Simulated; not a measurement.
# Be4Zr2, PBE: a self-consistent calculation at fixed positions

Program: an electronic-structure code (development build), plane waves with its own PAW datasets. The cell is a known structure type with other elements put in, at an estimated volume. It was generated, and needn't be a real material.

## Input

Lengths are in Å, energies in eV and positions fractional. Keys for the starting density, mixing and convergence are left out.

```yaml
crystal:
  lattice:
    - [2.334852, 4.040001, 0.0]
    - [2.334852, -4.040001, 0.0]
    - [0.0, 0.0, -4.924414]
  atoms:
    - { symbol: Be, position: [0.6667, 0.3333, 0.75] }
    - { symbol: Be, position: [0.3333, 0.6667, 0.25] }
    - { symbol: Zr, position: [0.3333, 0.6667, 0.75] }
    - { symbol: Zr, position: [0.6667, 0.3333, 0.25] }
    - { symbol: Be, position: [0.0, 0.0, 0.0] }
    - { symbol: Be, position: [0.0, 0.0, 0.5] }
kpoints:
  mp_grid: { grid: [5, 5, 4], shift: [0.5, 0.5, 0.0] }
magnetization:
  spin_polarized: false
scf:
  occupations: { method: fermi_dirac }
  lower_state_search: "off"
hamiltonian:
  pseudopotentials: { kind: paw }
  xc: pbe
basis:
  ecutwfc: 420
```

## Result

- Free energy: -8737.3172 eV per cell, -1456.2195 eV per atom (its zero depends on the PAW datasets)
- Energy extrapolated to zero smearing: -8737.2733 eV per cell
- Valence electrons: 32
- k-points at the start of the run: 27
- Spin: not polarised

Electrons near each atom are the smooth valence density's integral over a sphere (radii in Å: Be 1.31, Zr 1.40). The spheres may overlap, only waves up to 11 Å⁻¹ are summed, and the values aren't ionic charges.

| Atom | Electrons |
|---|---|
| Be 1 | 1.93 |
| Be 2 | 1.93 |
| Zr 3 | 10.00 |
| Zr 4 | 10.00 |
| Be 5 | 1.57 |
| Be 6 | 1.57 |

Long-wave Fourier components of the smooth valence density, as the integral over the cell of the density times exp(-iG·r), in electrons:

| h k l | d, Å | Re | Im |
|---|---|---|---|
| 0 1 0 | 4.043 | -6.95 | 0.00 |
| 1 0 0 | 4.043 | -6.95 | 0.00 |
| 1 -1 0 | 4.040 | -6.95 | 0.00 |
| 0 1 1 | 3.125 | -9.50 | 0.00 |
| 0 1 -1 | 3.125 | 9.50 | 0.00 |
| 1 0 1 | 3.125 | 9.50 | 0.00 |
| 1 0 -1 | 3.125 | -9.50 | 0.00 |
| 1 -1 1 | 3.123 | -9.49 | 0.00 |
| 1 -1 -1 | 3.123 | 9.49 | 0.00 |
| 0 0 2 | 2.462 | -8.64 | 0.00 |
| 1 1 0 | 2.335 | 9.11 | 0.00 |
| 1 -2 0 | 2.333 | 9.10 | 0.00 |
| 2 -1 0 | 2.333 | 9.10 | 0.00 |
| 0 1 2 | 2.103 | 3.52 | 0.00 |

This state isn't known to be the ground state.
